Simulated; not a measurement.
# EuGeS3Li2, PBE: a self-consistent calculation at fixed positions

Program: an electronic-structure code (development build), plane waves with its own PAW datasets. The cell is a crystal's, with a point defect. It was generated, and needn't be a real material.

## Input

Lengths are in Å, energies in eV and positions fractional. Keys for the starting density, mixing and convergence are left out.

```yaml
crystal:
  lattice:
    - [-3.377465, 3.331218, 3.833655]
    - [3.416186, -3.297455, 3.837871]
    - [3.315383, 3.235373, -3.804943]
  atoms:
    - { symbol: Eu, position: [0.950307, 0.001447, 0.948602] }
    - { symbol: Ge, position: [0.512165, 0.479851, 0.01866] }
    - { symbol: S, position: [0.463411, 0.462311, 0.552018] }
    - { symbol: S, position: [0.920771, 0.88881, 0.389576] }
    - { symbol: S, position: [0.142095, 0.599351, 0.067232] }
    - { symbol: Li, position: [0.69972, 0.258064, 0.508933] }
    - { symbol: Li, position: [0.260206, 0.768504, 0.4935] }
kpoints:
  mp_grid: { grid: [4, 4, 4], shift: [0.0, 0.5, 0.5] }
magnetization:
  spin_polarized: false
scf:
  occupations: { method: fermi_dirac }
  lower_state_search: "off"
hamiltonian:
  pseudopotentials: { kind: paw }
  xc: pbe
basis:
  ecutwfc: 420
```

## Result

- Free energy: -16176.4686 eV per cell, -2310.9241 eV per atom (its zero depends on the PAW datasets)
- Energy extrapolated to zero smearing: -16175.9902 eV per cell
- Valence electrons: 55
- k-points at the start of the run: 32
- Spin: not polarised

Electrons near each atom are the smooth valence density's integral over a sphere (radii in Å: Eu 1.40, Ge 1.40, S 1.32, Li 1.40). The spheres may overlap, only waves up to 11 Å⁻¹ are summed, and the values aren't ionic charges.

| Atom | Electrons |
|---|---|
| Eu 1 | 14.65 |
| Ge 2 | 12.59 |
| S 3 | 5.31 |
| S 4 | 5.31 |
| S 5 | 5.29 |
| Li 6 | 2.77 |
| Li 7 | 3.20 |

Long-wave Fourier components of the smooth valence density, as its integral over the cell times exp(-iG·r), in electrons:

| h k l | d, Å | Re | Im |
|---|---|---|---|
| 0 1 0 | 5.085 | -3.18 | 2.98 |
| 1 0 -1 | 5.034 | 6.09 | 0.75 |
| 1 0 0 | 5.010 | 2.40 | 2.35 |
| 0 1 -1 | 4.966 | -4.62 | -3.80 |
| 1 -1 0 | 4.744 | 23.9 | 1.00 |
| 0 0 1 | 4.656 | 15.6 | -0.45 |
| 1 1 -1 | 3.836 | 10.5 | 0.30 |
| 1 -1 -1 | 3.365 | 16.2 | 0.79 |
| 1 -1 1 | 3.283 | 13.6 | 5.37 |
| 0 2 -1 | 2.984 | 19.4 | -5.77 |
| 2 0 -1 | 2.982 | 18.3 | -1.85 |
| 1 1 0 | 2.980 | 25.5 | 9.85 |
| 1 1 -2 | 2.941 | 23.2 | 3.23 |
| 1 -2 0 | 2.813 | 1.99 | 5.80 |

This state isn't known to be the ground state.
